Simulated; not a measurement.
# Rb2Cl6Pd, r2SCAN: a self-consistent calculation at fixed positions

Program: an electronic-structure code (development build), plane waves with its own PAW datasets. The cell is a known structure type with other elements put in, at an estimated volume. It was generated, and needn't be a real material.

## Input

Lengths are in Å, energies in eV and positions fractional. Keys for the starting density, mixing and convergence are left out.

```yaml
crystal:
  lattice:
    - [0.0, 5.0136426, 5.0136426]
    - [5.0136426, 0.0, 5.0136426]
    - [5.0136426, 5.0136426, 0.0]
  atoms:
    - { symbol: Rb, position: [0.25, 0.25, 0.25] }
    - { symbol: Rb, position: [0.75, 0.75, 0.75] }
    - { symbol: Cl, position: [0.7698, 0.2302, 0.2302] }
    - { symbol: Cl, position: [0.2302, 0.7698, 0.2302] }
    - { symbol: Cl, position: [0.2302, 0.7698, 0.7698] }
    - { symbol: Cl, position: [0.7698, 0.2302, 0.7698] }
    - { symbol: Cl, position: [0.2302, 0.2302, 0.7698] }
    - { symbol: Cl, position: [0.7698, 0.7698, 0.2302] }
    - { symbol: Pd, position: [0.0, 0.0, 0.0] }
kpoints:
  mp_grid: { grid: [3, 3, 3], shift: [0.0, 0.0, 0.0] }
magnetization:
  spin_polarized: false
scf:
  occupations: { method: fermi_dirac }
  lower_state_search: "off"
hamiltonian:
  pseudopotentials: { kind: paw }
  xc: r2scan
basis:
  ecutwfc: 500
```

## Result

- Free energy: -20055.6689 eV per cell, -2228.4077 eV per atom (its zero depends on the PAW datasets)
- Energy extrapolated to zero smearing: -20055.6688 eV per cell
- Valence electrons: 78
- k-points at the start of the run: 4
- Spin: not polarised

Electrons near each atom are the smooth valence density's integral over a sphere (radii in Å: Rb 1.40, Cl 1.28, Pd 1.40). The spheres may overlap, only waves up to 11 Å⁻¹ are summed, and the values aren't ionic charges.

| Atom | Electrons |
|---|---|
| Rb 1 | 7.44 |
| Rb 2 | 7.44 |
| Cl 3 | 6.22 |
| Cl 4 | 6.22 |
| Cl 5 | 6.22 |
| Cl 6 | 6.22 |
| Cl 7 | 6.22 |
| Cl 8 | 6.22 |
| Pd 9 | 17.55 |

Long-wave Fourier components of the smooth valence density, as its integral over the cell times exp(-iG·r), in electrons:

| h k l | d, Å | Re | Im |
|---|---|---|---|
| 0 0 1 | 5.789 | 20.0 | 0.00 |
| 0 1 0 | 5.789 | 20.0 | 0.00 |
| 1 0 0 | 5.789 | 20.0 | 0.00 |
| 1 1 1 | 5.789 | 20.0 | 0.00 |
| 0 1 1 | 5.014 | 13.3 | 0.00 |
| 1 0 1 | 5.014 | 13.3 | 0.00 |
| 1 1 0 | 5.014 | 13.3 | 0.00 |
| 0 1 -1 | 3.545 | 14.7 | 0.00 |
| 1 0 -1 | 3.545 | 14.7 | 0.00 |
| 1 1 2 | 3.545 | 14.7 | 0.00 |
| 1 2 1 | 3.545 | 14.7 | 0.00 |
| 1 -1 0 | 3.545 | 14.7 | 0.00 |
| 2 1 1 | 3.545 | 14.7 | 0.00 |
| 0 1 2 | 3.023 | 10.7 | 0.00 |

This state isn't known to be the ground state.
